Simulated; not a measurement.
# LuTiF3, B3LYP5: a self-consistent calculation at fixed positions

Program: an electronic-structure code (development build), plane waves with its own PAW datasets. The cell is a known structure type with other elements put in, at an estimated volume. It was generated, and needn't be a real material.

## Input

Lengths are in Å, energies in eV and positions fractional. Keys for the starting density, mixing and convergence are left out.

```yaml
crystal:
  lattice:
    - [3.92274871, 0.0, 0.0]
    - [0.0, 3.92274871, 0.0]
    - [0.0, 0.0, 3.92274871]
  atoms:
    - { symbol: Lu, position: [0.0, 0.0, 0.0] }
    - { symbol: Ti, position: [0.5, 0.5, 0.5] }
    - { symbol: F, position: [0.0, 0.5, 0.5] }
    - { symbol: F, position: [0.5, 0.0, 0.5] }
    - { symbol: F, position: [0.5, 0.5, 0.0] }
kpoints:
  mp_grid: { grid: [3, 3, 3], shift: [0, 0, 0] }
magnetization:
  spin_polarized: false
scf:
  occupations: { method: fermi_dirac }
hamiltonian:
  pseudopotentials: { kind: paw }
  xc: b3lyp5
basis:
  ecutwfc: 420
```

## Result

The hybrid ran on the mesh above. Its free energy and density were then corrected to a 5×5×5 mesh, by adding the change that a BLYP run showed between the two meshes.

- Free energy: -19668.5936 eV per cell, -3933.7187 eV per atom (its zero depends on the PAW datasets)
- Valence electrons: 58
- k-points at the start of the run: 4
- Spin: not polarised

Electrons near each atom are the smooth valence density's integral over a sphere (radii in Å: Lu 1.40, Ti 1.40, F 0.96). The spheres may overlap, only waves up to 11 Å⁻¹ are summed, and the values aren't ionic charges.

| Atom | Electrons |
|---|---|
| Lu 1 | 22.83 |
| Ti 2 | 12.02 |
| F 3 | 6.83 |
| F 4 | 6.83 |
| F 5 | 6.83 |

Long-wave Fourier components of the smooth valence density, as its integral over the cell times exp(-iG·r), in electrons:

| h k l | d, Å | Re | Im |
|---|---|---|---|
| 0 0 1 | 3.923 | 4.78 | 0.00 |
| 0 1 0 | 3.923 | 4.78 | 0.00 |
| 1 0 0 | 3.923 | 4.78 | 0.00 |
| 0 1 1 | 2.774 | 18.1 | 0.00 |
| 0 1 -1 | 2.774 | 18.1 | 0.00 |
| 1 0 1 | 2.774 | 18.1 | 0.00 |
| 1 0 -1 | 2.774 | 18.1 | 0.00 |
| 1 1 0 | 2.774 | 18.1 | 0.00 |
| 1 -1 0 | 2.774 | 18.1 | 0.00 |
| 1 1 1 | 2.265 | 21.9 | 0.00 |
| 1 1 -1 | 2.265 | 21.9 | 0.00 |
| 1 -1 1 | 2.265 | 21.9 | 0.00 |
| 1 -1 -1 | 2.265 | 21.9 | 0.00 |
| 0 0 2 | 1.961 | 29.0 | 0.00 |

This state isn't known to be the ground state.
